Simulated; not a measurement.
# Fe2Cl3, BLYP: a self-consistent calculation at fixed positions

Program: an electronic-structure code (development build), plane waves with its own PAW datasets. The cell is a crystal's, with a point defect. It was generated, and needn't be a real material.

## Input

Lengths are in Å, energies in eV and positions fractional. Keys for the starting density, mixing and convergence are left out.

```yaml
crystal:
  lattice:
    - [5.427968, 3.137668, 0.026404]
    - [-1.852734, 3.212858, -0.039678]
    - [1.863283, 1.002223, 6.012972]
  atoms:
    - { symbol: Fe, position: [0.997821, 0.99624, 0.002129] }
    - { symbol: Fe, position: [0.503648, 0.496315, 0.996944] }
    - { symbol: Cl, position: [0.752525, 0.982683, 0.748582] }
    - { symbol: Cl, position: [0.252322, 0.007202, 0.25231] }
    - { symbol: Cl, position: [0.747159, 0.494739, 0.242962] }
kpoints:
  mp_grid: { grid: [3, 5, 3], shift: [0.5, 0.5, 0.0] }
magnetization:
  spin_polarized: false
scf:
  occupations: { method: fermi_dirac, width: 0.0937 }
  lower_state_search: "off"
hamiltonian:
  pseudopotentials: { kind: paw }
  xc: blyp
basis:
  ecutwfc: 420
```

## Result

- Free energy: -12228.8574 eV per cell, -2445.7715 eV per atom (its zero depends on the PAW datasets)
- Energy extrapolated to zero smearing: -12228.6951 eV per cell
- Valence electrons: 53
- k-points at the start of the run: 23
- Spin: not polarised

Electrons near each atom are the smooth valence density's integral over a sphere (radii in Å: Fe 1.40, Cl 1.28). The spheres may overlap, only waves up to 11 Å⁻¹ are summed, and the values aren't ionic charges.

| Atom | Electrons |
|---|---|
| Fe 1 | 14.96 |
| Fe 2 | 15.01 |
| Cl 3 | 6.13 |
| Cl 4 | 6.12 |
| Cl 5 | 6.14 |

Long-wave Fourier components of the smooth valence density, as its integral over the cell times exp(-iG·r), in electrons:

| h k l | d, Å | Re | Im |
|---|---|---|---|
| 0 0 1 | 6.003 | 28.9 | -5.87 |
| 1 0 0 | 5.906 | -0.09 | 6.43 |
| 1 0 1 | 5.165 | -5.58 | 0.60 |
| 0 1 0 | 3.708 | 4.41 | 0.14 |
| 1 0 -1 | 3.643 | 4.40 | 0.93 |
| 0 1 -1 | 3.186 | 0.47 | -3.37 |
| 1 1 0 | 3.152 | 23.0 | -3.27 |
| 1 0 2 | 3.134 | 0.52 | -4.04 |
| 1 -1 0 | 3.129 | 23.8 | -4.34 |
| 0 1 1 | 3.125 | -0.90 | 3.27 |
| 2 0 1 | 3.093 | 22.9 | 3.47 |
| 1 -1 1 | 3.029 | 12.3 | -0.36 |
| 0 0 2 | 3.002 | 12.5 | -0.26 |
| 1 1 1 | 2.996 | 12.4 | 0.01 |

This state isn't known to be the ground state.
